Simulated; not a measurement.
# Pr2Cs2Cd2Se6, PBE: a self-consistent calculation at fixed positions

Program: an electronic-structure code (development build), plane waves with its own PAW datasets. The cell is strained, with displaced atoms. It was generated, and needn't be a real material.

## Input

Lengths are in Å, energies in eV and positions fractional. Keys for the starting density, mixing and convergence are left out.

```yaml
crystal:
  lattice:
    - [4.472022, -0.018891, 0.0245]
    - [2.27016, -7.973749, -0.007988]
    - [-0.063832, -0.029169, -11.489311]
  atoms:
    - { symbol: Pr, position: [0.019442, 0.01559, 0.987521] }
    - { symbol: Pr, position: [0.037512, 0.007584, 0.498258] }
    - { symbol: Cs, position: [0.746359, 0.516752, 0.741227] }
    - { symbol: Cs, position: [0.303219, 0.478717, 0.217389] }
    - { symbol: Cd, position: [0.405332, 0.127089, 0.745841] }
    - { symbol: Cd, position: [0.593826, 0.910131, 0.253772] }
    - { symbol: Se, position: [0.075489, 0.896821, 0.7422] }
    - { symbol: Se, position: [0.892685, 0.108969, 0.219728] }
    - { symbol: Se, position: [0.399134, 0.232622, 0.944712] }
    - { symbol: Se, position: [0.618828, 0.741171, 0.450535] }
    - { symbol: Se, position: [0.602915, 0.704744, 0.047266] }
    - { symbol: Se, position: [0.391834, 0.234252, 0.554976] }
kpoints:
  mp_grid: { grid: [4, 3, 2], shift: [0.5, 0.5, 0.0] }
magnetization:
  spin_polarized: false
scf:
  occupations: { method: fermi_dirac }
  lower_state_search: "off"
hamiltonian:
  pseudopotentials: { kind: paw }
  xc: pbe
basis:
  ecutwfc: 420
```

## Result

- Free energy: -74547.4336 eV per cell, -6212.2861 eV per atom (its zero depends on the PAW datasets)
- Energy extrapolated to zero smearing: -74546.8926 eV per cell
- Valence electrons: 180
- k-points at the start of the run: 12
- Spin: not polarised

Electrons near each atom are the smooth valence density's integral over a sphere (radii in Å: Pr 1.40, Cs 1.40, Cd 1.40, Se 1.40). The spheres may overlap, only waves up to 11 Å⁻¹ are summed, and the values aren't ionic charges.

| Atom | Electrons |
|---|---|
| Pr 1 | 10.38 |
| Pr 2 | 10.35 |
| Cs 3 | 6.68 |
| Cs 4 | 6.70 |
| Cd 5 | 18.94 |
| Cd 6 | 18.76 |
| Se 7 | 15.04 |
| Se 8 | 15.13 |
| Se 9 | 15.16 |
| Se 10 | 14.97 |
| Se 11 | 14.91 |
| Se 12 | 15.18 |

Long-wave Fourier components of the smooth valence density, as its integral over the cell times exp(-iG·r), in electrons:

| h k l | d, Å | Re | Im |
|---|---|---|---|
| 0 0 1 | 11.489 | 2.49 | 2.45 |
| 0 1 0 | 7.964 | 58.1 | -5.93 |
| 0 1 1 | 6.561 | 18.5 | -2.22 |
| 0 1 -1 | 6.529 | -24.9 | -4.22 |
| 0 0 2 | 5.744 | -9.55 | -7.98 |
| 0 1 2 | 4.670 | -24.1 | 3.95 |
| 0 1 -2 | 4.647 | -16.0 | 1.63 |
| 1 1 0 | 4.315 | -20.6 | -1.80 |
| 1 0 0 | 4.296 | -31.5 | 0.26 |
| 1 1 -1 | 4.052 | 15.3 | 2.31 |
| 1 0 -1 | 4.040 | -31.8 | -1.44 |
| 1 1 1 | 4.027 | -1.96 | -2.98 |
| 1 0 1 | 4.008 | 33.1 | 3.63 |
| 0 2 0 | 3.982 | -11.8 | -17.2 |

This state isn't known to be the ground state.
